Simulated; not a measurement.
# Pr2Ni4, PBE: a self-consistent calculation at fixed positions

Program: an electronic-structure code (development build), plane waves with its own PAW datasets. The cell is a known structure type with other elements put in, then strained and with its atoms displaced. It was generated, and needn't be a real material.

## Input

Lengths are in Å, energies in eV and positions fractional. Keys for the starting density, mixing and convergence are left out.

```yaml
crystal:
  lattice:
    - [0.002958, 3.745684, 3.731657]
    - [3.738269, 0.000593, 3.734021]
    - [3.747293, 3.757073, -0.008431]
  atoms:
    - { symbol: Pr, position: [0.024095, 0.980161, 0.987044] }
    - { symbol: Pr, position: [0.270665, 0.249933, 0.247516] }
    - { symbol: Ni, position: [0.652997, 0.619195, 0.603127] }
    - { symbol: Ni, position: [0.109237, 0.607256, 0.635937] }
    - { symbol: Ni, position: [0.624389, 0.645437, 0.105933] }
    - { symbol: Ni, position: [0.595894, 0.126021, 0.645402] }
kpoints:
  mp_grid: { grid: [4, 4, 4], shift: [0.0, 0.0, 0.5] }
magnetization:
  spin_polarized: false
scf:
  occupations: { method: fermi_dirac }
  lower_state_search: "off"
hamiltonian:
  pseudopotentials: { kind: paw }
  xc: pbe
basis:
  ecutwfc: 420
```

## Result

- Free energy: -37229.0331 eV per cell, -6204.8389 eV per atom (its zero depends on the PAW datasets)
- Energy extrapolated to zero smearing: -37228.6220 eV per cell
- Valence electrons: 98
- k-points at the start of the run: 32
- Spin: not polarised

Electrons near each atom are the smooth valence density's integral over a sphere (radii in Å: Pr 1.40, Ni 1.38). The spheres may overlap, only waves up to 11 Å⁻¹ are summed, and the values aren't ionic charges.

| Atom | Electrons |
|---|---|
| Pr 1 | 10.61 |
| Pr 2 | 10.60 |
| Ni 3 | 17.56 |
| Ni 4 | 17.56 |
| Ni 5 | 17.55 |
| Ni 6 | 17.56 |

Long-wave Fourier components of the smooth valence density, as its integral over the cell times exp(-iG·r), in electrons:

| h k l | d, Å | Re | Im |
|---|---|---|---|
| 0 0 1 | 4.333 | -11.5 | 16.2 |
| 1 1 1 | 4.320 | -10.6 | -15.3 |
| 0 1 0 | 4.319 | -13.9 | 14.3 |
| 1 0 0 | 4.316 | -13.6 | 13.2 |
| 1 0 1 | 3.751 | -2.02 | 0.24 |
| 0 1 1 | 3.741 | 5.24 | 1.51 |
| 1 1 0 | 3.737 | -9.65 | 0.46 |
| 1 1 2 | 2.653 | 9.19 | -3.10 |
| 0 1 -1 | 2.651 | 9.30 | 2.71 |
| 1 0 -1 | 2.646 | 7.93 | -2.39 |
| 1 -1 0 | 2.645 | 8.67 | -5.07 |
| 2 1 1 | 2.644 | 9.15 | 0.59 |
| 1 2 1 | 2.642 | 8.45 | 0.82 |
| 1 0 2 | 2.265 | 17.2 | 21.8 |

This state isn't known to be the ground state.
